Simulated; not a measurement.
# HoKS2, PBE: a self-consistent calculation at fixed positions

Program: an electronic-structure code (development build), plane waves with its own PAW datasets. The cell is a known structure type with other elements put in, then strained and with its atoms displaced. It was generated, and needn't be a real material.

## Input

Lengths are in Å, energies in eV and positions fractional. Keys for the starting density, mixing and convergence are left out.

```yaml
crystal:
  lattice:
    - [3.924529, -0.043364, -0.014689]
    - [-1.999819, 3.376595, -0.055187]
    - [-2.000854, 1.011829, 6.84032]
  atoms:
    - { symbol: Ho, position: [0.462443, 0.543352, 0.512132] }
    - { symbol: K, position: [0.998051, 0.023374, 0.00568] }
    - { symbol: S, position: [0.280132, 0.729608, 0.73736] }
    - { symbol: S, position: [0.770281, 0.301004, 0.300676] }
kpoints:
  mp_grid: { grid: [6, 5, 3], shift: [0.5, 0.0, 0.5] }
magnetization:
  spin_polarized: false
scf:
  occupations: { method: fermi_dirac }
  lower_state_search: "off"
hamiltonian:
  pseudopotentials: { kind: paw }
  xc: pbe
basis:
  ecutwfc: 420
```

## Result

- Free energy: -14664.5893 eV per cell, -3666.1473 eV per atom (its zero depends on the PAW datasets)
- Energy extrapolated to zero smearing: -14664.2564 eV per cell
- Valence electrons: 42
- k-points at the start of the run: 45
- Spin: not polarised

Electrons near each atom are the smooth valence density's integral over a sphere (radii in Å: Ho 1.40, K 1.40, S 1.32). The spheres may overlap, only waves up to 11 Å⁻¹ are summed, and the values aren't ionic charges.

| Atom | Electrons |
|---|---|
| Ho 1 | 19.12 |
| K 2 | 7.96 |
| S 3 | 5.50 |
| S 4 | 5.44 |

Long-wave Fourier components of the smooth valence density, as the integral over the cell of the density times exp(-iG·r), in electrons:

| h k l | d, Å | Re | Im |
|---|---|---|---|
| 0 0 1 | 6.850 | -13.1 | 1.41 |
| 0 0 2 | 3.425 | 14.2 | -1.19 |
| 1 -1 -1 | 3.367 | -3.75 | -6.81 |
| 0 1 0 | 3.329 | -9.89 | 3.23 |
| 1 0 0 | 3.297 | -8.66 | -3.29 |
| 1 -1 0 | 3.257 | 11.9 | 8.24 |
| 1 0 -1 | 3.213 | 13.0 | 4.87 |
| 0 1 1 | 3.152 | 13.2 | -4.62 |
| 0 1 -1 | 2.857 | 22.7 | -2.96 |
| 1 -1 -2 | 2.831 | 18.7 | 9.70 |
| 1 0 1 | 2.776 | 21.8 | 0.62 |
| 1 -1 1 | 2.645 | -7.00 | -4.65 |
| 1 0 -2 | 2.632 | -5.22 | -4.18 |
| 0 1 2 | 2.551 | -4.61 | 3.27 |

This state isn't known to be the ground state. Spin polarisation was switched off, and a magnetic state may lie much lower.
